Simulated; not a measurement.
# NaIr, PBE: a self-consistent calculation at fixed positions

Program: an electronic-structure code (development build), plane waves with its own PAW datasets. The cell is a known structure type with other elements put in, then strained and with its atoms displaced. It was generated, and needn't be a real material.

## Input

Lengths are in Å, energies in eV and positions fractional. Keys for the starting density, mixing and convergence are left out.

```yaml
crystal:
  lattice:
    - [0.000832, 2.64706, 2.644538]
    - [2.647607, -0.000207, 2.645577]
    - [2.646342, 2.646834, 0.001058]
  atoms:
    - { symbol: Na, position: [0.004234, 0.987574, 0.002007] }
    - { symbol: Ir, position: [0.484414, 0.512183, 0.502014] }
kpoints:
  mp_grid: { grid: [6, 6, 6], shift: [0.0, 0.0, 0.0] }
magnetization:
  spin_polarized: false
scf:
  occupations: { method: fermi_dirac }
  lower_state_search: "off"
hamiltonian:
  pseudopotentials: { kind: paw }
  xc: pbe
basis:
  ecutwfc: 420
```

## Result

- Free energy: -13417.8616 eV per cell, -6708.9308 eV per atom (its zero depends on the PAW datasets)
- Energy extrapolated to zero smearing: -13417.8127 eV per cell
- Valence electrons: 26
- k-points at the start of the run: 112
- Spin: not polarised

Electrons near each atom are the smooth valence density's integral over a sphere (radii in Å: Na 1.40, Ir 1.40). The spheres may overlap, only waves up to 11 Å⁻¹ are summed, and the values aren't ionic charges.

| Atom | Electrons |
|---|---|
| Na 1 | 8.85 |
| Ir 2 | 15.60 |

Long-wave Fourier components of the smooth valence density, as its integral over the cell times exp(-iG·r), in electrons:

| h k l | d, Å | Re | Im |
|---|---|---|---|
| 0 1 0 | 3.056 | -3.41 | 1.30 |
| 1 1 1 | 3.056 | -3.42 | 0.17 |
| 1 0 0 | 3.055 | -3.37 | -1.17 |
| 0 0 1 | 3.054 | -3.41 | 0.04 |
| 1 0 1 | 2.647 | 14.9 | 0.50 |
| 0 1 1 | 2.647 | 14.9 | -0.37 |
| 1 1 0 | 2.644 | 14.9 | 0.51 |
| 1 -1 0 | 1.872 | 10.0 | 0.36 |
| 1 2 1 | 1.871 | 10.1 | 0.24 |
| 1 1 2 | 1.871 | 10.1 | 0.11 |
| 2 1 1 | 1.871 | 10.1 | 0.60 |
| 0 1 -1 | 1.871 | 10.1 | 0.13 |
| 1 0 -1 | 1.870 | 10.1 | 0.49 |
| 0 2 1 | 1.596 | 0.79 | 1.20 |

This state isn't known to be the ground state.
